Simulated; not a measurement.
# Pt2LuSi2, PBE: a self-consistent calculation at fixed positions

Program: an electronic-structure code (development build), plane waves with its own PAW datasets. The cell is a known structure type with other elements put in, at an estimated volume. It was generated, and needn't be a real material.

## Input

Lengths are in Å, energies in eV and positions fractional. Keys for the starting density, mixing and convergence are left out.

```yaml
crystal:
  lattice:
    - [0.0, 4.235337, 0.0]
    - [4.235337, 0.0, 0.0]
    - [2.117668, 2.117668, -4.921059]
  atoms:
    - { symbol: Pt, position: [0.75, 0.25, 0.5] }
    - { symbol: Pt, position: [0.25, 0.75, 0.5] }
    - { symbol: Lu, position: [0.0, 0.0, 0.0] }
    - { symbol: Si, position: [0.375, 0.375, 0.25] }
    - { symbol: Si, position: [0.625, 0.625, 0.75] }
kpoints:
  mp_grid: { grid: [5, 5, 4], shift: [0.0, 0.0, 0.5] }
magnetization:
  spin_polarized: false
scf:
  occupations: { method: fermi_dirac, width: 0.0933 }
  lower_state_search: "off"
hamiltonian:
  pseudopotentials: { kind: paw }
  xc: pbe
basis:
  ecutwfc: 420
```

## Result

- Free energy: -41054.7402 eV per cell, -8210.9480 eV per atom (its zero depends on the PAW datasets)
- Energy extrapolated to zero smearing: -41054.7030 eV per cell
- Valence electrons: 69
- k-points at the start of the run: 30
- Spin: not polarised

Electrons near each atom are the smooth valence density's integral over a sphere (radii in Å: Pt 1.40, Lu 1.40, Si 1.40). The spheres may overlap, only waves up to 11 Å⁻¹ are summed, and the values aren't ionic charges.

| Atom | Electrons |
|---|---|
| Pt 1 | 17.23 |
| Pt 2 | 17.23 |
| Lu 3 | 22.74 |
| Si 4 | 3.76 |
| Si 5 | 3.76 |

Long-wave Fourier components of the smooth valence density, as its integral over the cell times exp(-iG·r), in electrons:

| h k l | d, Å | Re | Im |
|---|---|---|---|
| 0 0 1 | 4.921 | -8.31 | 0.00 |
| 0 1 0 | 3.890 | 16.8 | 0.00 |
| 0 1 1 | 3.890 | 16.8 | 0.00 |
| 1 0 0 | 3.890 | 16.8 | 0.00 |
| 1 0 1 | 3.890 | 16.8 | 0.00 |
| 1 1 1 | 2.995 | -2.52 | 0.00 |
| 1 -1 0 | 2.995 | -2.53 | 0.00 |
| 0 1 2 | 2.594 | 16.4 | 0.00 |
| 0 1 -1 | 2.594 | 16.4 | 0.00 |
| 1 0 2 | 2.594 | 16.4 | 0.00 |
| 1 0 -1 | 2.594 | 16.4 | 0.00 |
| 1 1 2 | 2.558 | 33.8 | 0.00 |
| 1 1 0 | 2.558 | 33.8 | 0.00 |
| 1 -1 1 | 2.558 | 33.8 | 0.00 |

This state isn't known to be the ground state.
